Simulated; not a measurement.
# N5Pr6S2, r2SCAN: a self-consistent calculation at fixed positions

Program: an electronic-structure code (development build), plane waves with its own PAW datasets. The cell is a known structure type with other elements put in, then strained and with its atoms displaced. It was generated, and needn't be a real material.

## Input

Lengths are in Å, energies in eV and positions fractional. Keys for the starting density, mixing and convergence are left out.

```yaml
crystal:
  lattice:
    - [0.021326, 3.727264, -0.025649]
    - [6.046408, -1.829175, 0.055854]
    - [1.633143, 0.093078, -12.070229]
  atoms:
    - { symbol: "N", position: [0.984788, 0.009155, 0.999164] }
    - { symbol: Pr, position: [0.342981, 0.712859, 0.932061] }
    - { symbol: Pr, position: [0.638594, 0.274764, 0.063479] }
    - { symbol: Pr, position: [0.107067, 0.241473, 0.784551] }
    - { symbol: Pr, position: [0.884841, 0.773417, 0.210653] }
    - { symbol: "N", position: [0.145878, 0.26011, 0.542217] }
    - { symbol: "N", position: [0.87108, 0.73989, 0.468302] }
    - { symbol: "N", position: [0.20982, 0.432258, 0.237672] }
    - { symbol: "N", position: [0.769312, 0.560197, 0.762819] }
    - { symbol: S, position: [0.288601, 0.578678, 0.402833] }
    - { symbol: S, position: [0.722727, 0.445835, 0.5869] }
    - { symbol: Pr, position: [0.423541, 0.871622, 0.650735] }
    - { symbol: Pr, position: [0.559383, 0.149808, 0.357498] }
kpoints:
  mp_grid: { grid: [5, 3, 2], shift: [0.0, 0.0, 0.0] }
magnetization:
  spin_polarized: false
scf:
  occupations: { method: fermi_dirac }
  lower_state_search: standard
hamiltonian:
  pseudopotentials: { kind: paw }
  xc: r2scan
basis:
  ecutwfc: 500
```

## Result

- Free energy: -45419.1162 eV per cell, -3493.7782 eV per atom (its zero depends on the PAW datasets)
- Energy extrapolated to zero smearing: -45418.2333 eV per cell
- Valence electrons: 115
- k-points at the start of the run: 16
- Spin: not polarised

Electrons near each atom are the smooth valence density's integral over a sphere (radii in Å: N 1.02, Pr 1.40, S 1.32). The spheres may overlap, only waves up to 11 Å⁻¹ are summed, and the values aren't ionic charges.

| Atom | Electrons |
|---|---|
| N 1 | 4.61 |
| Pr 2 | 10.39 |
| Pr 3 | 10.40 |
| Pr 4 | 10.37 |
| Pr 5 | 10.35 |
| N 6 | 4.45 |
| N 7 | 4.46 |
| N 8 | 4.52 |
| N 9 | 4.54 |
| S 10 | 5.13 |
| S 11 | 5.13 |
| Pr 12 | 10.34 |
| Pr 13 | 10.32 |

Long-wave Fourier components of the smooth valence density, as its integral over the cell times exp(-iG·r), in electrons:

| h k l | d, Å | Re | Im |
|---|---|---|---|
| 0 0 1 | 12.081 | -0.13 | 0.81 |
| 0 0 2 | 6.040 | -2.32 | -0.06 |
| 0 1 0 | 6.008 | -2.12 | -0.92 |
| 0 1 1 | 5.674 | 1.06 | -0.19 |
| 0 1 -1 | 5.126 | 1.24 | 0.20 |
| 0 1 2 | 4.559 | 2.26 | -1.99 |
| 0 0 3 | 4.027 | 6.87 | -0.60 |
| 0 1 -2 | 4.013 | 2.15 | 1.12 |
| 1 0 0 | 3.569 | -1.28 | -0.67 |
| 0 1 3 | 3.561 | -5.47 | -2.21 |
| 1 -1 0 | 3.550 | -2.08 | -0.61 |
| 1 0 1 | 3.471 | 10.2 | 0.87 |
| 1 -1 -1 | 3.429 | 8.78 | 2.60 |
| 1 -1 1 | 3.384 | -6.75 | 0.99 |

This state isn't known to be the ground state.
